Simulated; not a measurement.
# Eu6Ti2, r2SCAN: a self-consistent calculation at fixed positions

Program: an electronic-structure code (development build), plane waves with its own PAW datasets. The cell is a known structure type with other elements put in, at an estimated volume. It was generated, and needn't be a real material.

## Input

Lengths are in Å, energies in eV and positions fractional. Keys for the starting density, mixing and convergence are left out.

```yaml
crystal:
  lattice:
    - [3.00885935, -2.15254696, -5.44182572]
    - [0.0, 3.69954132, -5.44182572]
    - [4.18659081, 2.15254696, 5.44182572]
  atoms:
    - { symbol: Eu, position: [0.917, 0.583, 0.75] }
    - { symbol: Eu, position: [0.25, 0.917, 0.75] }
    - { symbol: Eu, position: [0.583, 0.25, 0.75] }
    - { symbol: Eu, position: [0.083, 0.417, 0.25] }
    - { symbol: Eu, position: [0.75, 0.083, 0.25] }
    - { symbol: Eu, position: [0.417, 0.75, 0.25] }
    - { symbol: Ti, position: [0.0, 0.0, 0.0] }
    - { symbol: Ti, position: [0.5, 0.5, 0.5] }
kpoints:
  mp_grid: { grid: [4, 4, 3], shift: [0.5, 0.5, 0.5] }
magnetization:
  spin_polarized: true
scf:
  occupations: { method: fermi_dirac }
hamiltonian:
  pseudopotentials: { kind: paw }
  xc: r2scan
basis:
  ecutwfc: 500
```

## Result

- Free energy: -57683.7064 eV per cell, -7210.4633 eV per atom (its zero depends on the PAW datasets)
- Energy extrapolated to zero smearing: -57683.5360 eV per cell
- Valence electrons: 126
- k-points at the start of the run: 24 (the crystal's symmetry wasn't imposed)
- Spin: collinear
- Total spin moment of the cell: about 42.5 μB

Electrons near each atom are the smooth valence density's integral over a sphere (radii in Å: Eu 1.40, Ti 1.40). The spheres may overlap, only waves up to 11 Å⁻¹ are summed, and the values aren't ionic charges. The spin moments are the program's own, from other spheres that don't overlap.

| Atom | Electrons | Spin moment, μB |
|---|---|---|
| Eu 1 | 14.98 | 6.69 |
| Eu 2 | 14.98 | 6.69 |
| Eu 3 | 14.98 | 6.69 |
| Eu 4 | 14.98 | 6.69 |
| Eu 5 | 14.98 | 6.69 |
| Eu 6 | 14.98 | 6.69 |
| Ti 7 | 11.32 | -0.34 |
| Ti 8 | 11.32 | -0.34 |

Long-wave Fourier components of the smooth valence density, as its integral over the cell times exp(-iG·r), in electrons:

| h k l | d, Å | Re | Im |
|---|---|---|---|
| 1 0 -1 | 4.840 | 19.6 | 0.00 |
| 0 1 -1 | 4.840 | 19.6 | 0.00 |
| 1 1 0 | 4.840 | 19.6 | 0.00 |
| 1 0 1 | 3.571 | 16.7 | 0.00 |
| 0 1 1 | 3.571 | 16.7 | 0.00 |
| 1 1 -2 | 3.571 | 16.7 | 0.00 |
| 1 -1 0 | 3.290 | -15.7 | 0.00 |
| 2 1 -1 | 3.290 | -15.7 | 0.00 |
| 1 2 -1 | 3.290 | -15.7 | 0.00 |
| 0 0 2 | 3.055 | -44.1 | 0.00 |
| 1 -1 -1 | 2.897 | -48.6 | 0.00 |
| 1 -1 1 | 2.897 | 48.6 | 0.00 |
| 2 1 0 | 2.897 | -48.6 | 0.00 |
| 2 1 -2 | 2.897 | 48.6 | 0.00 |

This state isn't known to be the ground state.
